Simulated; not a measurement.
# IrCu3N, a composed functional: a self-consistent calculation at fixed positions

Program: an electronic-structure code (development build), plane waves with its own PAW datasets. The cell is a known structure type with other elements put in, at an estimated volume. It was generated, and needn't be a real material.

## Input

Lengths are in Å, energies in eV and positions fractional. Keys for the starting density, mixing and convergence are left out.

```yaml
crystal:
  lattice:
    - [3.912346, 0.0, 0.0]
    - [0.0, 3.912346, 0.0]
    - [0.0, 0.0, 3.912346]
  atoms:
    - { symbol: Ir, position: [0.0, 0.0, 0.0], spin: 1.0 }
    - { symbol: Cu, position: [0.0, 0.5, 0.5], spin: 1.0 }
    - { symbol: Cu, position: [0.5, 0.0, 0.5], spin: 1.0 }
    - { symbol: Cu, position: [0.5, 0.5, 0.0], spin: 1.0 }
    - { symbol: "N", position: [0.5, 0.5, 0.5] }
kpoints:
  mp_grid: { grid: [5, 5, 5], shift: [0, 0, 0] }
magnetization:
  spin_polarized: true
scf:
  occupations: { method: fermi_dirac, width: 0.0187 }
hamiltonian:
  pseudopotentials: { kind: paw }
  xc:
    exchange: pbe
    correlation: pbe
    exx: { coeff: 0.416, omega: 0.206 }
basis:
  ecutwfc: 420
```

## Result

- Free energy: -32189.7182 eV per cell, -6437.9436 eV per atom (its zero depends on the PAW datasets)
- Energy extrapolated to zero smearing: -32189.7179 eV per cell
- Valence electrons: 79
- k-points at the start of the run: 10
- Spin: collinear
- Total spin moment of the cell: about 1.0 μB

Electrons near each atom are the smooth valence density's integral over a sphere (radii in Å: Ir 1.40, Cu 1.40, N 1.02). The spheres may overlap, only waves up to 11 Å⁻¹ are summed, and the values aren't ionic charges. The spin moments are the program's own, from other spheres that don't overlap.

| Atom | Electrons | Spin moment, μB |
|---|---|---|
| Ir 1 | 15.75 | 1.02 |
| Cu 2 | 19.01 | 0.06 |
| Cu 3 | 19.02 | 0.03 |
| Cu 4 | 19.02 | 0.03 |
| N 5 | 4.96 | 0.01 |

Long-wave Fourier components of the smooth valence density, as its integral over the cell times exp(-iG·r), in electrons:

| h k l | d, Å | Re | Im |
|---|---|---|---|
| 0 0 1 | 3.912 | -7.73 | 0.00 |
| 0 1 0 | 3.912 | -7.73 | 0.00 |
| 1 0 0 | 3.912 | -7.72 | 0.00 |
| 0 1 1 | 2.766 | -1.79 | 0.00 |
| 0 1 -1 | 2.766 | -1.79 | 0.00 |
| 1 0 1 | 2.766 | -1.76 | 0.00 |
| 1 0 -1 | 2.766 | -1.76 | 0.00 |
| 1 1 0 | 2.766 | -1.76 | 0.00 |
| 1 -1 0 | 2.766 | -1.76 | 0.00 |
| 1 1 1 | 2.259 | 42.0 | 0.00 |
| 1 1 -1 | 2.259 | 42.0 | 0.00 |
| 1 -1 1 | 2.259 | 42.0 | 0.00 |
| 1 -1 -1 | 2.259 | 42.0 | 0.00 |
| 0 0 2 | 1.956 | 41.1 | 0.00 |

This state isn't known to be the ground state.
